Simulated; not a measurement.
# TeS2MgO12, a composed functional: a self-consistent calculation at fixed positions

Program: an electronic-structure code (development build), plane waves with its own PAW datasets. The cell is a known structure type with other elements put in, at an estimated volume. It was generated, and needn't be a real material.

## Input

Lengths are in Å, energies in eV and positions fractional. Keys for the starting density, mixing and convergence are left out.

```yaml
crystal:
  lattice:
    - [2.740872, 4.747328, 0.0]
    - [-2.740872, 4.747328, 0.0]
    - [0.0, 0.0, 10.022022]
  atoms:
    - { symbol: Te, position: [0.0, 0.0, 0.0] }
    - { symbol: S, position: [0.33333, 0.33334, 0.0] }
    - { symbol: S, position: [0.66667, 0.66666, 0.0] }
    - { symbol: Mg, position: [0.0, 0.0, 0.5] }
    - { symbol: O, position: [0.307, 0.693, 0.1045] }
    - { symbol: O, position: [0.0, 0.307, 0.1045] }
    - { symbol: O, position: [0.693, 0.0, 0.1045] }
    - { symbol: O, position: [0.0, 0.693, 0.8955] }
    - { symbol: O, position: [0.693, 0.307, 0.8955] }
    - { symbol: O, position: [0.307, 0.0, 0.8955] }
    - { symbol: O, position: [0.307, 0.693, 0.3769] }
    - { symbol: O, position: [0.0, 0.307, 0.3769] }
    - { symbol: O, position: [0.693, 0.0, 0.3769] }
    - { symbol: O, position: [0.0, 0.693, 0.6231] }
    - { symbol: O, position: [0.693, 0.307, 0.6231] }
    - { symbol: O, position: [0.307, 0.0, 0.6231] }
kpoints:
  mp_grid: { grid: [4, 4, 2], shift: [0.0, 0.0, 0.0] }
magnetization:
  spin_polarized: false
scf:
  occupations: { method: methfessel_paxton, width: 0.0866 }
  lower_state_search: "off"
hamiltonian:
  pseudopotentials: { kind: paw }
  xc: { exchange: rpbe, correlation: vwn5 }
basis:
  ecutwfc: 420
```

## Result

- Free energy: -17716.3478 eV per cell, -1107.2717 eV per atom (its zero depends on the PAW datasets)
- Energy extrapolated to zero smearing: -17716.3447 eV per cell
- Valence electrons: 110
- k-points at the start of the run: 8
- Spin: not polarised

Electrons near each atom are the smooth valence density's integral over a sphere (radii in Å: Te 1.40, S 1.32, Mg 1.40, O 0.95). The spheres may overlap, only waves up to 11 Å⁻¹ are summed, and the values aren't ionic charges.

| Atom | Electrons |
|---|---|
| Te 1 | 14.89 |
| S 2 | 4.92 |
| S 3 | 4.92 |
| Mg 4 | 9.54 |
| O 5 | 5.57 |
| O 6 | 5.57 |
| O 7 | 5.57 |
| O 8 | 5.57 |
| O 9 | 5.57 |
| O 10 | 5.57 |
| O 11 | 5.18 |
| O 12 | 5.18 |
| O 13 | 5.18 |
| O 14 | 5.18 |
| O 15 | 5.18 |
| O 16 | 5.18 |

Long-wave Fourier components of the smooth valence density, as its integral over the cell times exp(-iG·r), in electrons:

| h k l | d, Å | Re | Im |
|---|---|---|---|
| 0 0 1 | 10.022 | 18.6 | 0.00 |
| 0 0 2 | 5.011 | 37.8 | 0.00 |
| 0 1 0 | 4.747 | 22.7 | 0.00 |
| 1 0 0 | 4.747 | 22.7 | 0.00 |
| 1 1 0 | 4.747 | 22.7 | 0.00 |
| 0 1 1 | 4.290 | 0.08 | 0.00 |
| 0 1 -1 | 4.290 | 0.08 | 0.00 |
| 1 0 1 | 4.290 | 0.08 | 0.00 |
| 1 0 -1 | 4.290 | 0.08 | 0.00 |
| 1 1 1 | 4.290 | 0.08 | 0.00 |
| 1 1 -1 | 4.290 | 0.08 | 0.00 |
| 0 1 2 | 3.446 | 15.6 | 0.00 |
| 0 1 -2 | 3.446 | 15.6 | 0.00 |
| 1 0 2 | 3.446 | 15.6 | 0.00 |

This state isn't known to be the ground state.
